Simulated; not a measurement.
# Mo2Ta2N2, PBE: a self-consistent calculation at fixed positions

Program: an electronic-structure code (development build), plane waves with its own PAW datasets. The cell matches entry 1525430 of the Crystallography Open Database, at 0.984 times its volume per atom.

## Input

Lengths are in Å, energies in eV and positions fractional. Keys for the starting density, mixing and convergence are left out.

```yaml
crystal:
  lattice:
    - [3.06408765, 0.0, 0.0]
    - [0.0, 3.06408765, 0.0]
    - [0.0, 0.0, 7.75718393]
  atoms:
    - { symbol: Mo, position: [0.0, 0.5, 0.9] }
    - { symbol: Mo, position: [0.5, 0.0, 0.1] }
    - { symbol: Ta, position: [0.0, 0.5, 0.335] }
    - { symbol: Ta, position: [0.5, 0.0, 0.665] }
    - { symbol: "N", position: [0.0, 0.5, 0.617] }
    - { symbol: "N", position: [0.5, 0.0, 0.383] }
kpoints:
  mp_grid: { grid: [6, 6, 3], shift: [0.0, 0.0, 0.0] }
magnetization:
  spin_polarized: false
scf:
  occupations: { method: gaussian, width: 0.0558 }
  lower_state_search: "off"
hamiltonian:
  pseudopotentials: { kind: paw }
  xc: pbe
basis:
  ecutwfc: 420
```

## Result

- Free energy: -30548.9676 eV per cell, -5091.4946 eV per atom (its zero depends on the PAW datasets)
- Energy extrapolated to zero smearing: -30548.9665 eV per cell
- Valence electrons: 64
- k-points at the start of the run: 20
- Spin: not polarised

Electrons near each atom are the smooth valence density's integral over a sphere (radii in Å: Mo 1.40, Ta 1.40, N 1.02). The spheres may overlap, only waves up to 11 Å⁻¹ are summed, and the values aren't ionic charges.

| Atom | Electrons |
|---|---|
| Mo 1 | 13.04 |
| Mo 2 | 13.04 |
| Ta 3 | 11.58 |
| Ta 4 | 11.58 |
| N 5 | 5.12 |
| N 6 | 5.12 |

Long-wave Fourier components of the smooth valence density, as its integral over the cell times exp(-iG·r), in electrons:

| h k l | d, Å | Re | Im |
|---|---|---|---|
| 0 0 1 | 7.757 | 1.88 | 0.00 |
| 0 0 2 | 3.879 | -1.35 | 0.00 |
| 0 1 1 | 2.850 | 0.00 | -2.27 |
| 0 1 -1 | 2.850 | 0.00 | 2.27 |
| 1 0 1 | 2.850 | 0.00 | 2.27 |
| 1 0 -1 | 2.850 | 0.00 | -2.27 |
| 0 0 3 | 2.586 | 10.0 | 0.00 |
| 0 1 2 | 2.404 | 0.00 | -14.1 |
| 0 1 -2 | 2.404 | 0.00 | 14.1 |
| 1 0 2 | 2.404 | 0.00 | 14.1 |
| 1 0 -2 | 2.404 | 0.00 | -14.1 |
| 1 1 0 | 2.167 | -22.7 | 0.00 |
| 1 -1 0 | 2.167 | -22.7 | 0.00 |
| 1 1 1 | 2.087 | -0.31 | 0.00 |

This state isn't known to be the ground state.
